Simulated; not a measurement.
# Cs2Zr2Cu2Se6, PBE: a self-consistent calculation at fixed positions

Program: an electronic-structure code (development build), plane waves with its own PAW datasets. The cell is a slab in vacuum. It was generated, and needn't be a real material.

## Input

Lengths are in Å, energies in eV and positions fractional. Keys for the starting density, mixing and convergence are left out.

```yaml
crystal:
  lattice:
    - [8.379167, 0.0, 0.0]
    - [0.963771, -3.847565, 0.0]
    - [0.0, 0.0, 23.71884259]
  atoms:
    - { symbol: Cs, position: [0.5135, 0.755672, 0.32179939] }
    - { symbol: Cs, position: [0.488382, 0.306516, 0.54115102] }
    - { symbol: Zr, position: [0.997035, 0.012604, 0.4335167] }
    - { symbol: Zr, position: [0.993945, 0.084552, 0.65634249] }
    - { symbol: Cu, position: [0.06695, 0.472588, 0.32313957] }
    - { symbol: Cu, position: [0.919152, 0.589297, 0.54295405] }
    - { symbol: Se, position: [0.218946, 0.418095, 0.41103883] }
    - { symbol: Se, position: [0.76587, 0.685858, 0.63744259] }
    - { symbol: Se, position: [0.758034, 0.645119, 0.46038196] }
    - { symbol: Se, position: [0.232811, 0.457761, 0.67820061] }
    - { symbol: Se, position: [0.881865, 0.075419, 0.32341198] }
    - { symbol: Se, position: [0.114188, 0.996036, 0.54340052] }
kpoints:
  mp_grid: { grid: [3, 5, 1], shift: [0.0, 0.5, 0.0] }
magnetization:
  spin_polarized: false
scf:
  occupations: { method: fermi_dirac }
hamiltonian:
  pseudopotentials: { kind: paw }
  xc: pbe
basis:
  ecutwfc: 420
```

## Result

- Free energy: -65785.0797 eV per cell, -5482.0900 eV per atom (its zero depends on the PAW datasets)
- Energy extrapolated to zero smearing: -65785.0739 eV per cell
- Valence electrons: 176
- k-points at the start of the run: 8
- Spin: not polarised

Electrons near each atom are the smooth valence density's integral over a sphere (radii in Å: Cs 1.40, Zr 1.40, Cu 1.40, Se 1.40). The spheres may overlap, only waves up to 11 Å⁻¹ are summed, and the values aren't ionic charges.

| Atom | Electrons |
|---|---|
| Cs 1 | 6.69 |
| Cs 2 | 6.69 |
| Zr 3 | 9.79 |
| Zr 4 | 9.71 |
| Cu 5 | 18.39 |
| Cu 6 | 18.52 |
| Se 7 | 15.10 |
| Se 8 | 15.04 |
| Se 9 | 15.06 |
| Se 10 | 14.89 |
| Se 11 | 15.04 |
| Se 12 | 15.07 |

Long-wave Fourier components of the smooth valence density, as its integral over the cell times exp(-iG·r), in electrons:

| h k l | d, Å | Re | Im |
|---|---|---|---|
| 0 0 1 | 23.719 | -125 | -8.36 |
| 0 0 2 | 11.859 | 22.3 | 3.80 |
| 1 0 0 | 8.128 | 68.2 | 2.65 |
| 0 0 3 | 7.906 | 36.9 | 8.60 |
| 1 0 1 | 7.689 | -47.0 | -13.4 |
| 1 0 -1 | 7.689 | -49.7 | 2.14 |
| 1 0 2 | 6.705 | 13.9 | 14.5 |
| 1 0 -2 | 6.705 | 2.51 | 5.91 |
| 0 0 4 | 5.930 | -17.7 | -12.9 |
| 1 0 3 | 5.667 | 0.92 | -1.14 |
| 1 0 -3 | 5.667 | 29.5 | -18.0 |
| 1 0 4 | 4.790 | 2.85 | -13.0 |
| 1 0 -4 | 4.790 | -15.9 | 21.8 |
| 0 0 5 | 4.744 | -29.3 | 4.45 |

This state isn't known to be the ground state.
